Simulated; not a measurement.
# Fe2F4, PBE +U: a self-consistent calculation at fixed positions

Program: an electronic-structure code (development build), plane waves with its own PAW datasets. The cell is a known structure type with other elements put in, at an estimated volume. It was generated, and needn't be a real material.

## Input

Lengths are in Å, energies in eV and positions fractional. Keys for the starting density, mixing and convergence are left out.

```yaml
crystal:
  lattice:
    - [4.86538856, 0.0, 0.0]
    - [0.0, 4.86538856, 0.0]
    - [0.0, 0.0, 3.19827133]
  atoms:
    - { symbol: Fe, position: [0.0, 0.0, 0.0], spin: 4.0 }
    - { symbol: Fe, position: [0.5, 0.5, 0.5], spin: -4.0 }
    - { symbol: F, position: [0.304, 0.304, 0.0] }
    - { symbol: F, position: [0.696, 0.696, 0.0] }
    - { symbol: F, position: [0.804, 0.196, 0.5] }
    - { symbol: F, position: [0.196, 0.804, 0.5] }
kpoints:
  mp_grid: { grid: [4, 4, 6], shift: [0.5, 0.5, 0.5] }
magnetization:
  spin_polarized: true
scf:
  occupations: { method: fermi_dirac, width: 0.0975 }
hamiltonian:
  pseudopotentials: { kind: paw }
  xc: pbe
  hubbard:
    projectors: all-electron-ortho-atomic
    sites: [{ species: Fe, l: d, u_eff: 3.74 }]
basis:
  ecutwfc: 420
```

## Result

- Free energy: -12193.6750 eV per cell, -2032.2792 eV per atom (its zero depends on the PAW datasets)
- Energy extrapolated to zero smearing: -12193.6750 eV per cell
- Valence electrons: 60
- k-points at the start of the run: 18
- Spin: collinear
- Total spin moment of the cell: about 0.0 μB

Electrons near each atom are the smooth valence density's integral over a sphere (radii in Å: Fe 1.40, F 0.96). The spheres may overlap, only waves up to 11 Å⁻¹ are summed, and the values aren't ionic charges. The spin moments are the program's own, from other spheres that don't overlap.

| Atom | Electrons | Spin moment, μB |
|---|---|---|
| Fe 1 | 15.25 | 3.47 |
| Fe 2 | 15.25 | -3.47 |
| F 3 | 6.74 | -0.02 |
| F 4 | 6.74 | -0.02 |
| F 5 | 6.74 | 0.02 |
| F 6 | 6.74 | 0.02 |

Long-wave Fourier components of the smooth valence density, as its integral over the cell times exp(-iG·r), in electrons:

| h k l | d, Å | Re | Im |
|---|---|---|---|
| 1 1 0 | 3.440 | 26.6 | 0.00 |
| 1 -1 0 | 3.440 | 26.6 | 0.00 |
| 0 1 1 | 2.673 | 14.3 | 0.00 |
| 0 1 -1 | 2.673 | 14.3 | 0.00 |
| 1 0 1 | 2.673 | 14.3 | 0.00 |
| 1 0 -1 | 2.673 | 14.3 | 0.00 |
| 0 2 0 | 2.433 | 5.05 | 0.00 |
| 2 0 0 | 2.433 | 5.05 | 0.00 |
| 1 1 1 | 2.342 | -16.4 | 0.00 |
| 1 1 -1 | 2.342 | -16.4 | 0.00 |
| 1 -1 1 | 2.342 | 16.4 | 0.00 |
| 1 -1 -1 | 2.342 | 16.4 | 0.00 |
| 1 2 0 | 2.176 | 10.5 | 0.00 |
| 1 -2 0 | 2.176 | -10.5 | 0.00 |

This state isn't known to be the ground state.
